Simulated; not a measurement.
# Se4Cu2Al2, r2SCAN +U: a self-consistent calculation at fixed positions

Program: an electronic-structure code (development build), plane waves with its own PAW datasets. The cell is strained, with displaced atoms. It was generated, and needn't be a real material.

## Input

Lengths are in Å, energies in eV and positions fractional. Keys for the starting density, mixing and convergence are left out.

```yaml
crystal:
  lattice:
    - [0.008571, 5.683582, 0.18247]
    - [5.678746, 0.008571, -0.036278]
    - [2.878929, 2.668674, -5.597811]
  atoms:
    - { symbol: Se, position: [0.390475, 0.385709, 0.770063] }
    - { symbol: Se, position: [0.629435, 0.140661, 0.242156] }
    - { symbol: Se, position: [0.851361, 0.89146, 0.723739] }
    - { symbol: Se, position: [0.170444, 0.645181, 0.228512] }
    - { symbol: Cu, position: [0.024188, 0.004912, 0.000364] }
    - { symbol: Cu, position: [0.73968, 0.269207, 0.510545] }
    - { symbol: Al, position: [0.464346, 0.488802, 0.018602] }
    - { symbol: Al, position: [0.258439, 0.769005, 0.516616] }
kpoints:
  mp_grid: { grid: [4, 4, 3], shift: [0.5, 0.0, 0.0] }
magnetization:
  spin_polarized: true
scf:
  occupations: { method: fermi_dirac, width: 0.0341 }
hamiltonian:
  pseudopotentials: { kind: paw }
  xc: r2scan
  hubbard:
    projectors: all-electron-ortho-atomic
    sites:
      - { species: Cu, l: d, u_eff: 6.34 }
      - { species: Se, l: p, u_eff: 0.0 }
    v: [{ species: [Cu, Se], l: [d, p], v: 0.85, r_cut: 2.717 }]
basis:
  ecutwfc: 500
```

## Result

- Free energy: -36259.9679 eV per cell, -4532.4960 eV per atom (its zero depends on the PAW datasets)
- Energy extrapolated to zero smearing: -36259.9679 eV per cell
- Valence electrons: 108
- k-points at the start of the run: 24
- Spin: collinear, with every site's spin moment under 0.01 μB

Electrons near each atom are the smooth valence density's integral over a sphere (radii in Å: Se 1.40, Cu 1.40, Al 1.40). The spheres may overlap, only waves up to 11 Å⁻¹ are summed, and the values aren't ionic charges.

| Atom | Electrons |
|---|---|
| Se 1 | 15.34 |
| Se 2 | 15.19 |
| Se 3 | 15.16 |
| Se 4 | 15.24 |
| Cu 5 | 18.42 |
| Cu 6 | 18.55 |
| Al 7 | 2.49 |
| Al 8 | 1.95 |

Long-wave Fourier components of the smooth valence density, as the integral over the cell of the density times exp(-iG·r), in electrons:

| h k l | d, Å | Re | Im |
|---|---|---|---|
| 0 0 1 | 5.662 | 2.14 | 0.93 |
| 1 0 0 | 5.207 | 8.93 | 12.9 |
| 0 1 1 | 5.102 | 15.2 | 13.2 |
| 0 1 0 | 5.050 | 14.3 | -16.3 |
| 1 0 1 | 4.949 | 9.06 | -21.9 |
| 1 1 1 | 4.021 | 0.21 | -3.99 |
| 1 -1 0 | 4.007 | 0.00 | -0.95 |
| 1 -1 -1 | 3.357 | 30.3 | -43.9 |
| 1 1 0 | 3.336 | 39.0 | 41.8 |
| 1 0 -1 | 3.239 | 18.0 | -20.7 |
| 1 1 2 | 3.224 | 28.3 | -49.5 |
| 1 -1 1 | 3.191 | 27.0 | 44.2 |
| 0 1 2 | 3.162 | 16.1 | -17.8 |
| 0 1 -1 | 3.125 | 11.6 | 12.7 |

This state isn't known to be the ground state.
